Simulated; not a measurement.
# Cl6Ga2, PBE: a self-consistent calculation at fixed positions

Program: an electronic-structure code (development build), plane waves with its own PAW datasets. The cell is strained, with displaced atoms. It was generated, and needn't be a real material.

## Input

Lengths are in Å, energies in eV and positions fractional. Keys for the starting density, mixing and convergence are left out.

```yaml
crystal:
  lattice:
    - [-7.8e-05, 6.790399, 0.000224]
    - [5.9182, -3.395267, -0.000303]
    - [-1.843491, 3.395033, -5.671868]
  atoms:
    - { symbol: Cl, position: [0.753623, 0.995883, 0.98602] }
    - { symbol: Cl, position: [0.236399, 0.015251, 0.032309] }
    - { symbol: Cl, position: [0.286448, 0.150922, 0.557616] }
    - { symbol: Cl, position: [0.693121, 0.847455, 0.438824] }
    - { symbol: Cl, position: [0.169615, 0.579369, 0.222741] }
    - { symbol: Cl, position: [0.846321, 0.472732, 0.811242] }
    - { symbol: Ga, position: [0.31706, 0.907004, 0.237194] }
    - { symbol: Ga, position: [0.659424, 0.077727, 0.757515] }
kpoints:
  mp_grid: { grid: [3, 3, 3], shift: [0.0, 0.5, 0.5] }
magnetization:
  spin_polarized: false
scf:
  occupations: { method: fermi_dirac }
  lower_state_search: "off"
hamiltonian:
  pseudopotentials: { kind: paw }
  xc: pbe
basis:
  ecutwfc: 420
```

## Result

- Free energy: -14050.5065 eV per cell, -1756.3133 eV per atom (its zero depends on the PAW datasets)
- Energy extrapolated to zero smearing: -14050.5065 eV per cell
- Valence electrons: 68
- k-points at the start of the run: 14
- Spin: not polarised

Electrons near each atom are the smooth valence density's integral over a sphere (radii in Å: Cl 1.28, Ga 1.40). The spheres may overlap, only waves up to 11 Å⁻¹ are summed, and the values aren't ionic charges.

| Atom | Electrons |
|---|---|
| Cl 1 | 6.21 |
| Cl 2 | 6.23 |
| Cl 3 | 6.35 |
| Cl 4 | 6.37 |
| Cl 5 | 6.43 |
| Cl 6 | 6.17 |
| Ga 7 | 12.95 |
| Ga 8 | 12.40 |

Long-wave Fourier components of the smooth valence density, as its integral over the cell times exp(-iG·r), in electrons:

| h k l | d, Å | Re | Im |
|---|---|---|---|
| 0 0 1 | 5.672 | 5.12 | -1.05 |
| 0 1 0 | 5.628 | 26.5 | 2.32 |
| 1 0 0 | 5.546 | -7.30 | -1.28 |
| 1 -1 1 | 5.546 | -11.9 | -0.69 |
| 1 -1 0 | 4.869 | -19.2 | -1.02 |
| 1 0 1 | 4.868 | -21.2 | 0.00 |
| 0 1 -1 | 4.806 | -14.4 | 0.40 |
| 0 1 1 | 3.492 | 17.3 | -0.26 |
| 1 0 -1 | 3.430 | 25.2 | 1.49 |
| 1 -1 2 | 3.430 | 21.0 | 0.12 |
| 1 -2 1 | 3.411 | -9.22 | -0.56 |
| 1 1 0 | 3.411 | -8.67 | -0.11 |
| 2 -1 1 | 3.395 | 26.7 | 2.62 |
| 1 -1 -1 | 2.961 | -1.47 | -1.27 |

This state isn't known to be the ground state.
